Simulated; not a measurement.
# O8Lu2V2, a composed functional: a self-consistent calculation at fixed positions

Program: an electronic-structure code (development build), plane waves with its own PAW datasets. The cell is strained, with displaced atoms. It was generated, and needn't be a real material.

## Input

Lengths are in Å, energies in eV and positions fractional. Keys for the starting density, mixing and convergence are left out.

```yaml
crystal:
  lattice:
    - [-3.48447355, 3.47426308, 3.06175343]
    - [3.47941746, -3.4938267, 3.0781828]
    - [3.48733011, 3.49668326, -3.08390868]
  atoms:
    - { symbol: O, position: [0.53215978, 0.34703665, 0.18757338] }
    - { symbol: O, position: [0.09630769, 0.40932263, 0.31658924] }
    - { symbol: O, position: [0.15391389, 0.34179527, 0.80915924] }
    - { symbol: O, position: [0.09681085, 0.77806327, 0.68146315] }
    - { symbol: O, position: [0.21348609, 0.90198373, 0.31403641] }
    - { symbol: O, position: [0.65016746, 0.46147126, 0.81192518] }
    - { symbol: O, position: [0.59584799, 0.90206556, 0.68790642] }
    - { symbol: O, position: [0.64744303, 0.82958631, 0.18464463] }
    - { symbol: Lu, position: [0.01575518, 0.01300632, 0.00823739] }
    - { symbol: Lu, position: [0.75589553, 0.25998736, 0.50627298] }
    - { symbol: V, position: [0.49628821, 0.49977414, 0.99861572] }
    - { symbol: V, position: [0.25218173, 0.7467525, 0.50488681] }
kpoints:
  mp_grid: { grid: [4, 4, 4], shift: [0.0, 0.0, 0.0] }
magnetization:
  spin_polarized: false
scf:
  occupations: { method: gaussian, width: 0.0298 }
  lower_state_search: "off"
hamiltonian:
  pseudopotentials: { kind: paw }
  xc: { exchange: slater, correlation: pbe }
basis:
  ecutwfc: 420
```

## Result

- Free energy: -38885.4325 eV per cell, -3240.4527 eV per atom (its zero depends on the PAW datasets)
- Energy extrapolated to zero smearing: -38885.4325 eV per cell
- Valence electrons: 124
- k-points at the start of the run: 36
- Spin: not polarised

Electrons near each atom are the smooth valence density's integral over a sphere (radii in Å: O 0.95, Lu 1.40, V 1.40). The spheres may overlap, only waves up to 11 Å⁻¹ are summed, and the values aren't ionic charges.

| Atom | Electrons |
|---|---|
| O 1 | 5.78 |
| O 2 | 5.82 |
| O 3 | 5.80 |
| O 4 | 5.85 |
| O 5 | 5.75 |
| O 6 | 5.78 |
| O 7 | 5.78 |
| O 8 | 5.84 |
| Lu 9 | 22.93 |
| Lu 10 | 22.94 |
| V 11 | 16.73 |
| V 12 | 16.68 |

Long-wave Fourier components of the smooth valence density, as its integral over the cell times exp(-iG·r), in electrons:

| h k l | d, Å | Re | Im |
|---|---|---|---|
| 0 0 1 | 4.930 | -0.40 | 0.24 |
| 1 -1 0 | 4.926 | 0.22 | -0.25 |
| 0 1 -1 | 4.622 | 8.01 | 6.52 |
| 1 0 -1 | 4.610 | 7.01 | -8.37 |
| 0 1 0 | 4.603 | 5.31 | -8.91 |
| 1 0 0 | 4.593 | 7.87 | 5.03 |
| 1 -1 1 | 3.485 | 60.4 | -2.02 |
| 1 -1 -1 | 3.483 | 61.1 | 2.18 |
| 1 1 -1 | 3.070 | 0.30 | -1.56 |
| 0 1 -2 | 2.787 | 2.10 | -2.19 |
| 1 -2 1 | 2.784 | 0.76 | 2.94 |
| 1 0 -2 | 2.784 | 2.60 | 2.47 |
| 1 -2 0 | 2.780 | 4.89 | -1.68 |
| 2 -1 -1 | 2.776 | 2.67 | 1.45 |

This state isn't known to be the ground state.
